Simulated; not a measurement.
# Pt2Si2Nd, PBE: a self-consistent calculation at fixed positions

Program: an electronic-structure code (development build), plane waves with its own PAW datasets. The cell is a crystal's, with a point defect. It was generated, and needn't be a real material.

## Input

Lengths are in Å, energies in eV and positions fractional. Keys for the starting density, mixing and convergence are left out.

```yaml
crystal:
  lattice:
    - [0.018003, 4.213181, 0.004909]
    - [4.211075, 0.018003, 0.003206]
    - [2.110835, 2.109921, -4.874666]
  atoms:
    - { symbol: Pt, position: [0.7322, 0.235552, 0.521853] }
    - { symbol: Si, position: [0.25473, 0.773278, 0.482822] }
    - { symbol: Si, position: [0.391703, 0.41653, 0.18138] }
    - { symbol: Pt, position: [0.631527, 0.626419, 0.74925] }
    - { symbol: Nd, position: [0.026298, 0.030131, 0.00797] }
kpoints:
  mp_grid: { grid: [5, 5, 4], shift: [0.5, 0.5, 0.0] }
magnetization:
  spin_polarized: false
scf:
  occupations: { method: fermi_dirac }
  lower_state_search: "off"
hamiltonian:
  pseudopotentials: { kind: paw }
  xc: pbe
basis:
  ecutwfc: 420
```

## Result

- Free energy: -33649.4281 eV per cell, -6729.8856 eV per atom (its zero depends on the PAW datasets)
- Energy extrapolated to zero smearing: -33649.1350 eV per cell
- Valence electrons: 58
- k-points at the start of the run: 51
- Spin: not polarised

Electrons near each atom are the smooth valence density's integral over a sphere (radii in Å: Pt 1.40, Si 1.40, Nd 1.40). The spheres may overlap, only waves up to 11 Å⁻¹ are summed, and the values aren't ionic charges.

| Atom | Electrons |
|---|---|
| Pt 1 | 17.34 |
| Si 2 | 3.50 |
| Si 3 | 3.98 |
| Pt 4 | 17.71 |
| Nd 5 | 11.59 |

Long-wave Fourier components of the smooth valence density, as its integral over the cell times exp(-iG·r), in electrons:

| h k l | d, Å | Re | Im |
|---|---|---|---|
| 0 0 1 | 4.879 | -5.87 | 13.7 |
| 1 0 0 | 3.871 | -3.45 | 18.3 |
| 0 1 0 | 3.868 | -0.95 | -4.48 |
| 1 0 1 | 3.865 | -3.45 | -21.3 |
| 0 1 1 | 3.864 | -2.00 | 1.08 |
| 1 1 1 | 2.991 | 5.90 | -3.64 |
| 1 -1 0 | 2.966 | 6.34 | -0.40 |
| 1 0 -1 | 2.577 | 14.5 | -3.29 |
| 0 1 -1 | 2.576 | 9.53 | 13.6 |
| 0 1 2 | 2.572 | 9.80 | -15.9 |
| 1 0 2 | 2.572 | 12.8 | 1.01 |
| 1 1 0 | 2.553 | 14.1 | -8.62 |
| 1 1 2 | 2.547 | 14.9 | 5.73 |
| 1 -1 -1 | 2.535 | 14.4 | -6.69 |

This state isn't known to be the ground state.
